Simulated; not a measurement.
# ZnF6Sn, PBE: a self-consistent calculation at fixed positions

Program: an electronic-structure code (development build), plane waves with its own PAW datasets. The cell matches entry 1537433 of the Crystallography Open Database, at 1.011 times its volume per atom.

## Input

Lengths are in Å, energies in eV and positions fractional. Keys for the starting density, mixing and convergence are left out.

```yaml
crystal:
  lattice:
    - [5.235303, 0.0, 0.0]
    - [-2.617652, 4.533907, 0.0]
    - [-2.617652, 1.511302, 4.617355]
  atoms:
    - { symbol: Zn, position: [0.5, 0.5, 0.5], spin: 0.125 }
    - { symbol: F, position: [0.421, 0.981, 0.249], spin: 0.125 }
    - { symbol: F, position: [0.019, 0.191, 0.249], spin: 0.125 }
    - { symbol: F, position: [0.809, 0.579, 0.249], spin: 0.125 }
    - { symbol: F, position: [0.579, 0.019, 0.751], spin: 0.125 }
    - { symbol: F, position: [0.981, 0.809, 0.751], spin: 0.125 }
    - { symbol: F, position: [0.191, 0.421, 0.751], spin: 0.125 }
    - { symbol: Sn, position: [0.0, 0.0, 0.0], spin: 0.125 }
kpoints:
  mp_grid: { grid: [4, 4, 4], shift: [0.0, 0.0, 0.5] }
magnetization:
  spin_polarized: true
scf:
  occupations: { method: fermi_dirac, width: 0.0757 }
hamiltonian:
  pseudopotentials: { kind: paw }
  xc: pbe
basis:
  ecutwfc: 420
total_charge: 1.0
```

## Result

- Free energy: -14195.7097 eV per cell, -1774.4637 eV per atom (its zero depends on the PAW datasets)
- Energy extrapolated to zero smearing: -14195.6492 eV per cell
- Valence electrons: 67
- k-points at the start of the run: 12
- Spin: collinear
- Total spin moment of the cell: about 1.0 μB

Electrons near each atom are the smooth valence density's integral over a sphere (radii in Å: Zn 1.40, F 0.96, Sn 1.40). The spheres may overlap, only waves up to 11 Å⁻¹ are summed, and the values aren't ionic charges. The spin moments are the program's own, from other spheres that don't overlap.

| Atom | Electrons | Spin moment, μB |
|---|---|---|
| Zn 1 | 10.38 | 0.00 |
| F 2 | 6.60 | 0.16 |
| F 3 | 6.60 | 0.16 |
| F 4 | 6.60 | 0.16 |
| F 5 | 6.60 | 0.16 |
| F 6 | 6.60 | 0.16 |
| F 7 | 6.60 | 0.16 |
| Sn 8 | 12.75 | 0.00 |

Long-wave Fourier components of the smooth valence density, as its integral over the cell times exp(-iG·r), in electrons:

| h k l | d, Å | Re | Im |
|---|---|---|---|
| 0 0 1 | 4.617 | 0.87 | 0.00 |
| 1 0 0 | 4.309 | 6.45 | 0.00 |
| 0 1 0 | 4.309 | 6.45 | 0.00 |
| 1 -1 -1 | 4.309 | 6.45 | 0.00 |
| 1 0 -1 | 3.793 | 14.4 | 0.00 |
| 0 1 1 | 3.793 | 14.4 | 0.00 |
| 1 -1 0 | 3.793 | 14.4 | 0.00 |
| 0 1 -1 | 2.752 | 18.9 | 0.00 |
| 1 0 1 | 2.752 | 18.9 | 0.00 |
| 1 -1 -2 | 2.752 | 18.9 | 0.00 |
| 1 1 0 | 2.618 | 1.63 | 0.00 |
| 1 -2 -1 | 2.618 | 1.63 | 0.00 |
| 2 -1 -1 | 2.618 | 1.63 | 0.00 |
| 0 1 2 | 2.364 | -5.31 | 0.00 |

This state isn't known to be the ground state.
